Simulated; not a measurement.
# LaSi2Ni2, a composed functional +U: a self-consistent calculation at fixed positions

Program: an electronic-structure code (development build), plane waves with its own PAW datasets. The cell is a known structure type with other elements put in, at an estimated volume. It was generated, and needn't be a real material.

## Input

Lengths are in Å, energies in eV and positions fractional. Keys for the starting density, mixing and convergence are left out.

```yaml
crystal:
  lattice:
    - [0.0, 4.115296, 0.0]
    - [4.115296, 0.0, 0.0]
    - [2.057648, 2.057648, -4.829803]
  atoms:
    - { symbol: La, position: [0.0, 0.0, 0.0] }
    - { symbol: Si, position: [0.39, 0.39, 0.22] }
    - { symbol: Si, position: [0.61, 0.61, 0.78] }
    - { symbol: Ni, position: [0.75, 0.25, 0.5] }
    - { symbol: Ni, position: [0.25, 0.75, 0.5] }
kpoints:
  mp_grid: { grid: [5, 5, 4], shift: [0.5, 0.5, 0.0] }
magnetization:
  spin_polarized: false
scf:
  occupations: { method: fermi_dirac }
  lower_state_search: "off"
hamiltonian:
  pseudopotentials: { kind: paw }
  xc: { exchange: pbe, correlation: pbe }
  hubbard:
    projectors: all-electron-ortho-atomic
    sites: [{ species: La, l: f, u_eff: 6.58 }]
basis:
  ecutwfc: 420
```

## Result

- Free energy: -19203.9217 eV per cell, -3840.7843 eV per atom (its zero depends on the PAW datasets)
- Energy extrapolated to zero smearing: -19203.8589 eV per cell
- Valence electrons: 55
- k-points at the start of the run: 33
- Spin: not polarised

Electrons near each atom are the smooth valence density's integral over a sphere (radii in Å: La 1.40, Si 1.40, Ni 1.38). The spheres may overlap, only waves up to 11 Å⁻¹ are summed, and the values aren't ionic charges.

| Atom | Electrons |
|---|---|
| La 1 | 8.33 |
| Si 2 | 3.75 |
| Si 3 | 3.75 |
| Ni 4 | 17.66 |
| Ni 5 | 17.66 |

Eigenvalues of the Hubbard occupation matrices (for one spin):

- La 1 4f: 0.01 0.01 0.01 0.01 0.01 0.01 0.01

Long-wave Fourier components of the smooth valence density, as its integral over the cell times exp(-iG·r), in electrons:

| h k l | d, Å | Re | Im |
|---|---|---|---|
| 0 0 1 | 4.830 | -23.9 | 0.00 |
| 0 1 0 | 3.786 | 2.77 | 0.00 |
| 0 1 1 | 3.786 | 2.77 | 0.00 |
| 1 0 0 | 3.786 | 2.77 | 0.00 |
| 1 0 1 | 3.786 | 2.77 | 0.00 |
| 1 1 1 | 2.910 | -21.1 | 0.00 |
| 1 -1 0 | 2.910 | -21.1 | 0.00 |
| 0 1 2 | 2.536 | 3.32 | 0.00 |
| 0 1 -1 | 2.536 | 3.32 | 0.00 |
| 1 0 2 | 2.536 | 3.32 | 0.00 |
| 1 0 -1 | 2.536 | 3.32 | 0.00 |
| 1 1 0 | 2.493 | 27.5 | 0.00 |
| 1 1 2 | 2.493 | 27.5 | 0.00 |
| 1 -1 1 | 2.493 | 27.5 | 0.00 |

This state isn't known to be the ground state.
